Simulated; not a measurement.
# Rh2B2N2H10, r2SCAN: a self-consistent calculation at fixed positions

Program: an electronic-structure code (development build), plane waves with its own PAW datasets. The cell is a known structure type with other elements put in, at an estimated volume. It was generated, and needn't be a real material.

## Input

Lengths are in Å, energies in eV and positions fractional. Keys for the starting density, mixing and convergence are left out.

```yaml
crystal:
  lattice:
    - [3.130139, 2.765966, 0.0]
    - [3.130139, -2.765966, 0.0]
    - [0.0, 0.0, -7.743865]
  atoms:
    - { symbol: Rh, position: [0.65433, 0.34567, 0.15496] }
    - { symbol: Rh, position: [0.34567, 0.65433, 0.65496] }
    - { symbol: B, position: [0.8555, 0.1445, 0.9748] }
    - { symbol: B, position: [0.1445, 0.8555, 0.4748] }
    - { symbol: "N", position: [0.1028, 0.8972, 0.0465] }
    - { symbol: "N", position: [0.8972, 0.1028, 0.5465] }
    - { symbol: H, position: [0.97, 0.316, 0.908] }
    - { symbol: H, position: [0.03, 0.684, 0.408] }
    - { symbol: H, position: [0.684, 0.03, 0.908] }
    - { symbol: H, position: [0.316, 0.97, 0.408] }
    - { symbol: H, position: [0.212899, 0.787101, 0.951919] }
    - { symbol: H, position: [0.787101, 0.212899, 0.451919] }
    - { symbol: H, position: [0.011496, 0.7436, 0.116048] }
    - { symbol: H, position: [0.988504, 0.2564, 0.616048] }
    - { symbol: H, position: [0.2564, 0.988504, 0.116048] }
    - { symbol: H, position: [0.7436, 0.011496, 0.616048] }
kpoints:
  mp_grid: { grid: [4, 4, 3], shift: [0.5, 0.5, 0.5] }
magnetization:
  spin_polarized: false
scf:
  occupations: { method: fermi_dirac }
  lower_state_search: "off"
hamiltonian:
  pseudopotentials: { kind: paw }
  xc: r2scan
basis:
  ecutwfc: 500
```

## Result

- Free energy: -14063.6192 eV per cell, -878.9762 eV per atom (its zero depends on the PAW datasets)
- Energy extrapolated to zero smearing: -14063.5301 eV per cell
- Valence electrons: 60
- k-points at the start of the run: 12
- Spin: not polarised

Electrons near each atom are the smooth valence density's integral over a sphere (radii in Å: Rh 1.40, B 1.15, N 1.02, H 0.66). The spheres may overlap, only waves up to 11 Å⁻¹ are summed, and the values aren't ionic charges.

| Atom | Electrons |
|---|---|
| Rh 1 | 16.40 |
| Rh 2 | 16.40 |
| B 3 | 4.72 |
| B 4 | 4.72 |
| N 5 | 5.90 |
| N 6 | 5.90 |
| H 7 | 0.92 |
| H 8 | 0.92 |
| H 9 | 0.92 |
| H 10 | 0.92 |
| H 11 | 1.09 |
| H 12 | 1.09 |
| H 13 | 1.09 |
| H 14 | 1.09 |
| H 15 | 1.09 |
| H 16 | 1.09 |

Long-wave Fourier components of the smooth valence density, as its integral over the cell times exp(-iG·r), in electrons:

| h k l | d, Å | Re | Im |
|---|---|---|---|
| 0 1 0 | 4.145 | -3.29 | 0.00 |
| 1 0 0 | 4.145 | -3.29 | 0.00 |
| 0 0 2 | 3.872 | 3.69 | -25.9 |
| 0 1 1 | 3.655 | -13.6 | -9.29 |
| 0 1 -1 | 3.655 | 13.6 | -9.29 |
| 1 0 1 | 3.655 | 13.6 | 9.29 |
| 1 0 -1 | 3.655 | -13.6 | 9.29 |
| 1 1 0 | 3.130 | 33.1 | 0.00 |
| 0 1 2 | 2.830 | 10.8 | 8.32 |
| 0 1 -2 | 2.830 | 10.8 | -8.32 |
| 1 0 2 | 2.830 | 10.8 | 8.32 |
| 1 0 -2 | 2.830 | 10.8 | -8.32 |
| 1 -1 0 | 2.766 | -9.29 | 0.00 |
| 1 -1 1 | 2.605 | -19.2 | -13.5 |

This state isn't known to be the ground state.
